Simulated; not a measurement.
# TaO3, a composed functional: a self-consistent calculation at fixed positions

Program: an electronic-structure code (development build), plane waves with its own PAW datasets. The system is an isolated atom, molecule or cluster in a periodic box.

## Input

Lengths are in Å, energies in eV and positions fractional. Keys for the starting density, mixing and convergence are left out.

```yaml
crystal:
  lattice:
    - [10.244399, 0.0, 0.0]
    - [0.0, 9.818799, 0.0]
    - [0.0, 0.0, 10.893541]
  atoms:
    - { symbol: Ta, position: [0.485700759, 0.522633414, 0.454258146], spin: 1.0 }
    - { symbol: O, position: [0.640345982, 0.604408575, 0.364053893], spin: 0.0 }
    - { symbol: O, position: [0.359654018, 0.395591425, 0.371021492], spin: 0.0 }
    - { symbol: O, position: [0.461407232, 0.572207028, 0.635946107], spin: 0.0 }
kpoints:
  mp_grid: { grid: [1, 1, 1], shift: [0, 0, 0] }
magnetization:
  spin_polarized: true
scf:
  occupations: { method: gaussian, width: 0.0368 }
hamiltonian:
  pseudopotentials: { kind: paw }
  xc:
    exchange: pbe
    correlation: pbe
    exx: [{ coeff: 0.194, omega: 0.755 }, { coeff: 0.083 }]
basis:
  ecutwfc: 420
```

## Result

- Free energy: -11626.3510 eV per cell, -2906.5878 eV per atom (its zero depends on the PAW datasets)
- Valence electrons: 31
- k-points at the start of the run: 1
- Spin: collinear
- Total spin moment of the cell: about 1.0 μB

Electrons near each atom are the smooth valence density's integral over a sphere (radii in Å: Ta 1.40, O 0.95). The spheres may overlap, only waves up to 11 Å⁻¹ are summed, and the values aren't ionic charges. The spin moments are the program's own, from other spheres that don't overlap.

| Atom | Electrons | Spin moment, μB |
|---|---|---|
| Ta 1 | 10.94 | -0.12 |
| O 2 | 5.41 | 0.39 |
| O 3 | 5.44 | 0.26 |
| O 4 | 5.38 | 0.55 |

Long-wave Fourier components of the smooth valence density, as its integral over the cell times exp(-iG·r), in electrons:

| h k l | d, Å | Re | Im |
|---|---|---|---|
| 0 0 1 | 10.893 | -23.1 | -7.72 |
| 1 0 0 | 10.244 | -24.9 | -2.49 |
| 0 1 0 | 9.819 | -26.3 | 4.23 |
| 1 0 1 | 7.463 | 19.9 | 6.28 |
| 1 0 -1 | 7.463 | 18.0 | -2.24 |
| 0 1 1 | 7.293 | 18.4 | 2.94 |
| 0 1 -1 | 7.293 | 21.4 | -8.98 |
| 1 1 0 | 7.089 | 16.5 | -1.76 |
| 1 -1 0 | 7.089 | 26.5 | 6.23 |
| 1 1 1 | 5.941 | -12.7 | 2.30 |
| 1 1 -1 | 5.941 | -13.9 | -0.12 |
| 1 -1 1 | 5.941 | -22.1 | -12.5 |
| 1 -1 -1 | 5.941 | -17.6 | 3.14 |
| 0 0 2 | 5.447 | 6.11 | 10.9 |

This state isn't known to be the ground state.
